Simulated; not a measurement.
# H4Ca8N4, r2SCAN: a self-consistent calculation at fixed positions

Program: an electronic-structure code (development build), plane waves with its own PAW datasets. The cell is a slab in vacuum. It was generated, and needn't be a real material.

## Input

Lengths are in Å, energies in eV and positions fractional. Keys for the starting density, mixing and convergence are left out.

```yaml
crystal:
  lattice:
    - [7.117535, 0.0, 0.0]
    - [3.621983, -6.146158, 0.0]
    - [0.0, 0.0, 13.034203]
  atoms:
    - { symbol: H, position: [0.09872, 0.124376, 0.16972] }
    - { symbol: H, position: [0.583452, 0.633111, 0.167657] }
    - { symbol: H, position: [0.632039, 0.138033, 0.156696] }
    - { symbol: H, position: [0.784263, 0.328087, 0.377233] }
    - { symbol: Ca, position: [0.493979, 0.425421, 0.286834] }
    - { symbol: Ca, position: [0.288543, 0.286104, 0.052396] }
    - { symbol: Ca, position: [0.969318, 0.479919, 0.270852] }
    - { symbol: Ca, position: [0.430185, 0.970943, 0.277755] }
    - { symbol: Ca, position: [0.93957, 0.978189, 0.265756] }
    - { symbol: Ca, position: [0.792228, 0.792623, 0.049836] }
    - { symbol: Ca, position: [0.770293, 0.345185, 0.051596] }
    - { symbol: Ca, position: [0.284831, 0.778434, 0.058496] }
    - { symbol: "N", position: [0.773377, 0.814227, 0.375738] }
    - { symbol: "N", position: [0.279656, 0.307, 0.386524] }
    - { symbol: "N", position: [0.263815, 0.837915, 0.380182] }
    - { symbol: "N", position: [0.106691, 0.649787, 0.174433] }
kpoints:
  mp_grid: { grid: [3, 3, 1], shift: [0.0, 0.5, 0.0] }
magnetization:
  spin_polarized: false
scf:
  occupations: { method: gaussian, width: 0.0649 }
  lower_state_search: "off"
hamiltonian:
  pseudopotentials: { kind: paw }
  xc: r2scan
basis:
  ecutwfc: 500
```

## Result

- Free energy: -16168.9641 eV per cell, -1010.5603 eV per atom (its zero depends on the PAW datasets)
- Energy extrapolated to zero smearing: -16168.9440 eV per cell
- Valence electrons: 104
- k-points at the start of the run: 5
- Spin: not polarised

Electrons near each atom are the smooth valence density's integral over a sphere (radii in Å: H 0.66, Ca 1.40, N 1.02). The spheres may overlap, only waves up to 11 Å⁻¹ are summed, and the values aren't ionic charges.

| Atom | Electrons |
|---|---|
| H 1 | 0.65 |
| H 2 | 0.65 |
| H 3 | 0.65 |
| H 4 | 0.62 |
| Ca 5 | 8.46 |
| Ca 6 | 8.39 |
| Ca 7 | 8.59 |
| Ca 8 | 8.58 |
| Ca 9 | 8.57 |
| Ca 10 | 8.43 |
| Ca 11 | 8.43 |
| Ca 12 | 8.47 |
| N 13 | 4.36 |
| N 14 | 4.37 |
| N 15 | 4.36 |
| N 16 | 4.69 |

Long-wave Fourier components of the smooth valence density, as the integral over the cell of the density times exp(-iG·r), in electrons:

| h k l | d, Å | Re | Im |
|---|---|---|---|
| 0 0 1 | 13.034 | 21.7 | -67.9 |
| 0 0 2 | 6.517 | -8.40 | -1.93 |
| 1 1 0 | 6.187 | -3.76 | 5.20 |
| 0 1 0 | 6.146 | -2.03 | 5.38 |
| 1 0 0 | 6.132 | 2.18 | -5.18 |
| 1 1 1 | 5.589 | 6.51 | 1.72 |
| 1 1 -1 | 5.589 | -2.64 | -1.94 |
| 0 1 1 | 5.559 | -0.83 | 1.47 |
| 0 1 -1 | 5.559 | -8.22 | 0.67 |
| 1 0 1 | 5.549 | -1.54 | -0.37 |
| 1 0 -1 | 5.549 | 6.28 | 4.80 |
| 1 1 2 | 4.487 | -0.32 | -6.30 |
| 1 1 -2 | 4.487 | -2.17 | 0.80 |
| 0 1 2 | 4.471 | -0.16 | 4.25 |

This state isn't known to be the ground state.
